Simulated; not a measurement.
# Cs3F6Tl, Hartree-Fock: a self-consistent calculation at fixed positions

Program: an electronic-structure code (development build), plane waves with its own PAW datasets. The cell is a known structure type with other elements put in, then strained and with its atoms displaced. It was generated, and needn't be a real material.

## Input

Lengths are in Å, energies in eV and positions fractional. Keys for the starting density, mixing and convergence are left out.

```yaml
crystal:
  lattice:
    - [-0.077437, 6.315856, -0.11764]
    - [6.277909, -0.077437, 0.035996]
    - [3.074245, 3.204152, -4.690072]
  atoms:
    - { symbol: Cs, position: [0.520736, 0.496104, 0.997709] }
    - { symbol: F, position: [0.21098, 0.220811, 0.585168] }
    - { symbol: F, position: [0.774594, 0.779831, 0.417131] }
    - { symbol: Cs, position: [0.737845, 0.239195, 0.504965] }
    - { symbol: Cs, position: [0.260675, 0.76054, 0.468165] }
    - { symbol: F, position: [0.999114, 0.311617, 0.981729] }
    - { symbol: F, position: [0.262735, 0.994983, 0.017592] }
    - { symbol: F, position: [0.995762, 0.712383, 0.995688] }
    - { symbol: F, position: [0.730731, 0.035362, 0.958047] }
    - { symbol: Tl, position: [0.967195, 0.974376, 0.02884] }
kpoints:
  mp_grid: { grid: [2, 2, 2], shift: [0, 0, 0] }
magnetization:
  spin_polarized: false
scf:
  occupations: { method: fermi_dirac }
hamiltonian:
  pseudopotentials: { kind: paw }
  xc: hf
basis:
  ecutwfc: 420
```

## Result

The hybrid ran on the mesh above. Its free energy and density were then corrected to a 4×4×4 mesh, by adding the change that a PBE run showed between the two meshes.

- Free energy: -32925.3496 eV per cell, -3292.5350 eV per atom (its zero depends on the PAW datasets)
- Valence electrons: 82
- k-points at the start of the run: 8
- Spin: not polarised

Electrons near each atom are the smooth valence density's integral over a sphere (radii in Å: Cs 1.40, F 0.96, Tl 1.40). The spheres may overlap, only waves up to 11 Å⁻¹ are summed, and the values aren't ionic charges.

| Atom | Electrons |
|---|---|
| Cs 1 | 6.70 |
| F 2 | 6.89 |
| F 3 | 7.00 |
| Cs 4 | 6.74 |
| Cs 5 | 6.74 |
| F 6 | 6.92 |
| F 7 | 7.00 |
| F 8 | 7.04 |
| F 9 | 7.04 |
| Tl 10 | 13.52 |

Long-wave Fourier components of the smooth valence density, as its integral over the cell times exp(-iG·r), in electrons:

| h k l | d, Å | Re | Im |
|---|---|---|---|
| 1 0 1 | 5.312 | 17.5 | 1.91 |
| 0 1 0 | 5.227 | 16.2 | 0.37 |
| 0 1 1 | 5.176 | 18.8 | -0.65 |
| 1 0 0 | 5.134 | 17.7 | 3.01 |
| 0 0 1 | 4.647 | 18.5 | -0.49 |
| 1 -1 0 | 4.505 | 10.1 | -0.49 |
| 1 1 1 | 4.397 | 10.9 | 0.64 |
| 1 -1 1 | 3.291 | -0.92 | -2.81 |
| 1 1 2 | 3.223 | 1.64 | 0.14 |
| 1 -1 -1 | 3.181 | 3.63 | -0.08 |
| 1 1 0 | 3.165 | 2.52 | 1.98 |
| 2 0 1 | 3.156 | 29.3 | 2.39 |
| 0 2 1 | 3.138 | 30.3 | 1.11 |
| 1 0 2 | 2.822 | 2.31 | -0.04 |

This state isn't known to be the ground state.
